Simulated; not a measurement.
# Fe2F6, a composed functional: a self-consistent calculation at fixed positions

Program: an electronic-structure code (development build), plane waves with its own PAW datasets. The cell is strained, with displaced atoms. It was generated, and needn't be a real material.

## Input

Lengths are in Å, energies in eV and positions fractional. Keys for the starting density, mixing and convergence are left out.

```yaml
crystal:
  lattice:
    - [4.977598, -0.020127, 0.009912]
    - [-2.485588, 1.45146, 4.534431]
    - [-2.471369, -4.309679, -0.00637]
  atoms:
    - { symbol: Fe, position: [0.998268, 0.000292, 0.994029] }
    - { symbol: Fe, position: [0.007933, 0.500783, 0.501383] }
    - { symbol: F, position: [0.864617, 0.253706, 0.742114] }
    - { symbol: F, position: [0.139209, 0.254894, 0.389546] }
    - { symbol: F, position: [0.503652, 0.25063, 0.118506] }
    - { symbol: F, position: [0.128608, 0.739115, 0.251791] }
    - { symbol: F, position: [0.862476, 0.753147, 0.614499] }
    - { symbol: F, position: [0.499746, 0.746053, 0.88047] }
kpoints:
  mp_grid: { grid: [5, 4, 5], shift: [0.5, 0.5, 0.5] }
magnetization:
  spin_polarized: false
scf:
  occupations: { method: fermi_dirac }
  lower_state_search: "off"
hamiltonian:
  pseudopotentials: { kind: paw }
  xc:
    exchange: { pbe: { weight: 1.0, kappa: 0.891, mu: 0.1442 } }
    correlation: pbe
basis:
  ecutwfc: 420
```

## Result

- Free energy: -13710.3886 eV per cell, -1713.7986 eV per atom (its zero depends on the PAW datasets)
- Energy extrapolated to zero smearing: -13710.2031 eV per cell
- Valence electrons: 74
- k-points at the start of the run: 50
- Spin: not polarised

Electrons near each atom are the smooth valence density's integral over a sphere (radii in Å: Fe 1.40, F 0.96). The spheres may overlap, only waves up to 11 Å⁻¹ are summed, and the values aren't ionic charges.

| Atom | Electrons |
|---|---|
| Fe 1 | 15.96 |
| Fe 2 | 16.24 |
| F 3 | 6.65 |
| F 4 | 6.66 |
| F 5 | 6.65 |
| F 6 | 6.65 |
| F 7 | 6.65 |
| F 8 | 6.66 |

Long-wave Fourier components of the smooth valence density, as its integral over the cell times exp(-iG·r), in electrons:

| h k l | d, Å | Re | Im |
|---|---|---|---|
| 0 1 0 | 4.539 | -0.83 | 0.02 |
| 1 -1 0 | 4.121 | -0.05 | 0.93 |
| 0 0 1 | 4.117 | -0.71 | 0.73 |
| 1 0 -1 | 4.103 | -0.23 | 0.33 |
| 1 0 0 | 3.658 | 28.3 | -0.22 |
| 0 1 -1 | 3.649 | 28.3 | -0.53 |
| 1 -1 -1 | 3.628 | 28.5 | -1.51 |
| 1 1 -1 | 2.673 | 17.0 | -1.13 |
| 0 1 1 | 2.673 | 17.5 | 0.81 |
| 1 -2 0 | 2.672 | 18.3 | -0.74 |
| 1 -1 1 | 2.501 | 6.06 | -0.03 |
| 2 -1 -1 | 2.489 | 6.33 | -0.95 |
| 1 0 -2 | 2.484 | 5.95 | -0.97 |
| 1 1 0 | 2.308 | -0.30 | 1.11 |

This state isn't known to be the ground state.
